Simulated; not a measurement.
# BH4, PBE: a self-consistent calculation at fixed positions

Program: an electronic-structure code (development build), plane waves with its own PAW datasets. The system is an isolated atom, molecule or cluster in a periodic box.

## Input

Lengths are in Å, energies in eV and positions fractional. Keys for the starting density, mixing and convergence are left out.

```yaml
crystal:
  lattice:
    - [13.723696, 0.0, 0.0]
    - [0.0, 13.701896, 0.0]
    - [0.0, 0.0, 13.414727]
  atoms:
    - { symbol: B, position: [0.487826502, 0.492485108, 0.489064624] }
    - { symbol: H, position: [0.48058499, 0.434844608, 0.444153318] }
    - { symbol: H, position: [0.434153863, 0.493461827, 0.555846682] }
    - { symbol: H, position: [0.471359008, 0.565155392, 0.452483073] }
    - { symbol: H, position: [0.565846137, 0.505079879, 0.522946235] }
kpoints:
  mp_grid: { grid: [1, 1, 1], shift: [0.0, 0.0, 0.0] }
magnetization:
  spin_polarized: true
scf:
  occupations: { method: fermi_dirac }
hamiltonian:
  pseudopotentials: { kind: paw }
  xc: pbe
basis:
  ecutwfc: 420
```

## Result

- Free energy: -215.3307 eV per cell, -43.0661 eV per atom (its zero depends on the PAW datasets)
- Energy extrapolated to zero smearing: -215.2759 eV per cell
- Valence electrons: 7
- k-points at the start of the run: 1
- Spin: collinear
- Total spin moment of the cell: about 1.0 μB

Electrons near each atom are the smooth valence density's integral over a sphere (radii in Å: B 1.15, H 0.66). The spheres may overlap, only waves up to 11 Å⁻¹ are summed, and the values aren't ionic charges. The spin moments are the program's own, from other spheres that don't overlap.

| Atom | Electrons | Spin moment, μB |
|---|---|---|
| B 1 | 3.90 | 0.04 |
| H 2 | 0.97 | 0.00 |
| H 3 | 0.75 | 0.10 |
| H 4 | 0.73 | 0.14 |
| H 5 | 0.74 | 0.09 |

Long-wave Fourier components of the smooth valence density, as its integral over the cell times exp(-iG·r), in electrons:

| h k l | d, Å | Re | Im |
|---|---|---|---|
| 1 0 0 | 13.724 | -6.61 | -0.51 |
| 0 1 0 | 13.702 | -6.64 | -0.20 |
| 0 0 1 | 13.415 | -6.63 | -0.36 |
| 1 1 0 | 9.696 | 6.24 | 0.66 |
| 1 -1 0 | 9.696 | 6.29 | 0.28 |
| 1 0 1 | 9.593 | 6.24 | 0.84 |
| 1 0 -1 | 9.593 | 6.28 | 0.08 |
| 0 1 1 | 9.586 | 6.24 | 0.48 |
| 0 1 -1 | 9.586 | 6.34 | -0.12 |
| 1 1 1 | 7.858 | -5.84 | -0.93 |
| 1 1 -1 | 7.858 | -5.98 | -0.27 |
| 1 -1 1 | 7.858 | -6.00 | -0.57 |
| 1 -1 -1 | 7.858 | -5.93 | 0.06 |
| 2 0 0 | 6.862 | 5.56 | 0.93 |

This state isn't known to be the ground state.
